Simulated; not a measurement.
# RuNaO2, LDA with spin-orbit coupling: a self-consistent calculation at fixed positions

Program: an electronic-structure code (development build), plane waves with its own PAW datasets. The cell matches entry 4343904 of the Crystallography Open Database, at 0.977 times its volume per atom.

## Input

Lengths are in Å, energies in eV and positions fractional. Keys for the starting density, mixing and convergence are left out.

```yaml
crystal:
  lattice:
    - [1.49752666, 0.86460037, 5.45510701]
    - [-1.49752666, 0.86460037, 5.45510701]
    - [0.0, -1.72919082, 5.45510701]
  atoms:
    - { symbol: Ru, position: [0.5, 0.5, 0.5], spin: 2, spin_axis: [0.68737, -0.17027, -0.70607] }
    - { symbol: Na, position: [0.0, 0.0, 0.0] }
    - { symbol: O, position: [0.235, 0.235, 0.235] }
    - { symbol: O, position: [0.765, 0.765, 0.765] }
kpoints:
  mp_grid: { grid: [7, 7, 7], shift: [0.5, 0.5, 0.5] }
magnetization:
  noncollinear: true
  spin_orbit: true
scf:
  occupations: { method: methfessel_paxton, width: 0.042 }
hamiltonian:
  pseudopotentials: { kind: paw_fr }
  xc: lda
basis:
  ecutwfc: 420
```

## Result

- Free energy: -8336.4925 eV per cell, -2084.1231 eV per atom (its zero depends on the PAW datasets)
- Energy extrapolated to zero smearing: -8336.4924 eV per cell
- Valence electrons: 37
- k-points at the start of the run: 172
- Spin: spinor wavefunctions
- Total spin moment of the cell: about (0.5, -0.2, -0.8) μB

Electrons near each atom are the smooth valence density's integral over a sphere (radii in Å: Ru 1.40, Na 1.40, O 0.95). The spheres may overlap, only waves up to 11 Å⁻¹ are summed, and the values aren't ionic charges. The spin moments are the program's own, under a smooth weight round each atom that overlaps its neighbours', so an atom can show some of a neighbour's spin and they needn't add up to the total.

| Atom | Electrons | Spin moment (x, y, z), μB |
|---|---|---|
| Ru 1 | 15.58 | 0.40, -0.18, -0.61 |
| Na 2 | 8.54 | 0.00, 0.00, 0.00 |
| O 3 | 5.70 | 0.08, -0.04, -0.12 |
| O 4 | 5.70 | 0.08, -0.04, -0.12 |

Long-wave Fourier components of the smooth valence density, as its integral over the cell times exp(-iG·r), in electrons:

| h k l | d, Å | Re | Im |
|---|---|---|---|
| 1 1 1 | 5.455 | -8.54 | 0.00 |
| 2 2 2 | 2.728 | 8.02 | 0.00 |
| 1 0 0 | 2.562 | -1.26 | 0.00 |
| 0 1 0 | 2.562 | -1.26 | 0.00 |
| 0 0 1 | 2.562 | -1.26 | 0.00 |
| 1 0 1 | 2.473 | 6.44 | 0.00 |
| 0 1 1 | 2.473 | 6.44 | 0.00 |
| 1 1 0 | 2.473 | 6.44 | 0.00 |
| 2 1 1 | 2.191 | 18.6 | 0.00 |
| 1 2 1 | 2.191 | 18.6 | 0.00 |
| 1 1 2 | 2.191 | 18.6 | 0.00 |
| 2 2 1 | 2.033 | 2.10 | 0.00 |
| 2 1 2 | 2.033 | 2.09 | 0.00 |
| 1 2 2 | 2.033 | 2.10 | 0.00 |

This state isn't known to be the ground state.
